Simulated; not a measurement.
# LaN, a composed functional: a self-consistent calculation at fixed positions

Program: an electronic-structure code (development build), plane waves with its own PAW datasets. The cell is a known structure type with other elements put in, at an estimated volume. It was generated, and needn't be a real material.

## Input

Lengths are in Å, energies in eV and positions fractional. Keys for the starting density, mixing and convergence are left out.

```yaml
crystal:
  lattice:
    - [0.0, 2.542081, 2.542081]
    - [2.542081, 0.0, 2.542081]
    - [2.542081, 2.542081, 0.0]
  atoms:
    - { symbol: La, position: [0.0, 0.0, 0.0] }
    - { symbol: "N", position: [0.5, 0.5, 0.5] }
kpoints:
  mp_grid: { grid: [6, 6, 6], shift: [0.0, 0.0, 0.0] }
magnetization:
  spin_polarized: false
scf:
  occupations: { method: methfessel_paxton, width: 0.0357 }
  lower_state_search: "off"
hamiltonian:
  pseudopotentials: { kind: paw }
  xc: { exchange: r2scan, correlation: pbe }
basis:
  ecutwfc: 500
```

## Result

- Free energy: -6651.7693 eV per cell, -3325.8847 eV per atom (its zero depends on the PAW datasets)
- Energy extrapolated to zero smearing: -6651.7693 eV per cell
- Valence electrons: 16
- k-points at the start of the run: 16
- Spin: not polarised

Electrons near each atom are the smooth valence density's integral over a sphere (radii in Å: La 1.40, N 1.02). The spheres may overlap, only waves up to 11 Å⁻¹ are summed, and the values aren't ionic charges.

| Atom | Electrons |
|---|---|
| La 1 | 8.38 |
| N 2 | 4.90 |

Long-wave Fourier components of the smooth valence density, as its integral over the cell times exp(-iG·r), in electrons:

| h k l | d, Å | Re | Im |
|---|---|---|---|
| 0 0 1 | 2.935 | 0.39 | 0.00 |
| 0 1 0 | 2.935 | 0.39 | 0.00 |
| 1 0 0 | 2.935 | 0.39 | 0.00 |
| 1 1 1 | 2.935 | 0.39 | 0.00 |
| 0 1 1 | 2.542 | 6.01 | 0.00 |
| 1 0 1 | 2.542 | 6.01 | 0.00 |
| 1 1 0 | 2.542 | 6.01 | 0.00 |
| 1 2 1 | 1.798 | 2.42 | 0.00 |
| 2 1 1 | 1.798 | 2.42 | 0.00 |
| 0 1 -1 | 1.798 | 2.42 | 0.00 |
| 1 0 -1 | 1.798 | 2.42 | 0.00 |
| 1 1 2 | 1.798 | 2.42 | 0.00 |
| 1 -1 0 | 1.798 | 2.42 | 0.00 |
| 0 1 2 | 1.533 | -0.85 | 0.00 |

This state isn't known to be the ground state.
